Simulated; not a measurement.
# Fe9Gd3, revPBE: a self-consistent calculation at fixed positions

Program: an electronic-structure code (development build), plane waves with its own PAW datasets. The cell is strained, with displaced atoms. It was generated, and needn't be a real material.

## Input

Lengths are in Å, energies in eV and positions fractional. Keys for the starting density, mixing and convergence are left out.

```yaml
crystal:
  lattice:
    - [5.249554, -0.134534, -0.016825]
    - [-2.690436, 1.271569, 8.174873]
    - [2.741287, -4.672868, 0.171349]
  atoms:
    - { symbol: Fe, position: [0.563573, 0.240682, 0.618667] }
    - { symbol: Fe, position: [0.574293, 0.248888, 0.060102] }
    - { symbol: Fe, position: [0.063423, 0.257604, 0.617] }
    - { symbol: Fe, position: [0.434394, 0.772768, 0.377979] }
    - { symbol: Fe, position: [0.95975, 0.774443, 0.37951] }
    - { symbol: Fe, position: [0.421597, 0.736628, 0.878419] }
    - { symbol: Fe, position: [0.26846, 0.979767, 0.389404] }
    - { symbol: Fe, position: [0.717216, 0.985964, 0.666538] }
    - { symbol: Gd, position: [0.977689, 0.04588, 0.048456] }
    - { symbol: Fe, position: [0.526614, 0.496515, 0.494183] }
    - { symbol: Gd, position: [0.112796, 0.409541, 0.188524] }
    - { symbol: Gd, position: [0.860491, 0.565273, 0.835622] }
kpoints:
  mp_grid: { grid: [4, 3, 4], shift: [0.5, 0.0, 0.0] }
magnetization:
  spin_polarized: false
scf:
  occupations: { method: fermi_dirac }
  lower_state_search: "off"
hamiltonian:
  pseudopotentials: { kind: paw }
  xc: revpbe
basis:
  ecutwfc: 420
```

## Result

- Free energy: -68349.2271 eV per cell, -5695.7689 eV per atom (its zero depends on the PAW datasets)
- Energy extrapolated to zero smearing: -68347.8177 eV per cell
- Valence electrons: 198
- k-points at the start of the run: 24
- Spin: not polarised

Electrons near each atom are the smooth valence density's integral over a sphere (radii in Å: Fe 1.40, Gd 1.40). The spheres may overlap, only waves up to 11 Å⁻¹ are summed, and the values aren't ionic charges.

| Atom | Electrons |
|---|---|
| Fe 1 | 15.68 |
| Fe 2 | 15.67 |
| Fe 3 | 15.76 |
| Fe 4 | 15.65 |
| Fe 5 | 16.10 |
| Fe 6 | 15.59 |
| Fe 7 | 16.09 |
| Fe 8 | 15.76 |
| Gd 9 | 15.90 |
| Fe 10 | 15.59 |
| Gd 11 | 16.03 |
| Gd 12 | 15.94 |

Long-wave Fourier components of the smooth valence density, as the integral over the cell of the density times exp(-iG·r), in electrons:

| h k l | d, Å | Re | Im |
|---|---|---|---|
| 0 1 0 | 8.207 | 5.28 | -4.43 |
| 0 0 1 | 4.578 | -23.0 | 1.51 |
| 1 -1 1 | 4.550 | -18.1 | 3.33 |
| 1 0 1 | 4.403 | -14.9 | -3.55 |
| 1 0 0 | 4.350 | -8.52 | 3.23 |
| 1 -1 0 | 4.254 | -1.64 | 3.34 |
| 0 1 -1 | 4.193 | -15.3 | -3.59 |
| 0 2 0 | 4.104 | -13.4 | 6.49 |
| 0 1 1 | 3.828 | 4.42 | -10.7 |
| 1 -2 1 | 3.659 | 4.11 | 14.0 |
| 1 1 0 | 3.532 | 11.4 | -6.21 |
| 1 1 1 | 3.439 | -1.49 | -1.15 |
| 1 -2 0 | 3.384 | 7.79 | 8.58 |
| 0 2 -1 | 3.232 | -18.7 | -14.3 |

This state isn't known to be the ground state. Spin polarisation was switched off, and a magnetic state may lie much lower.
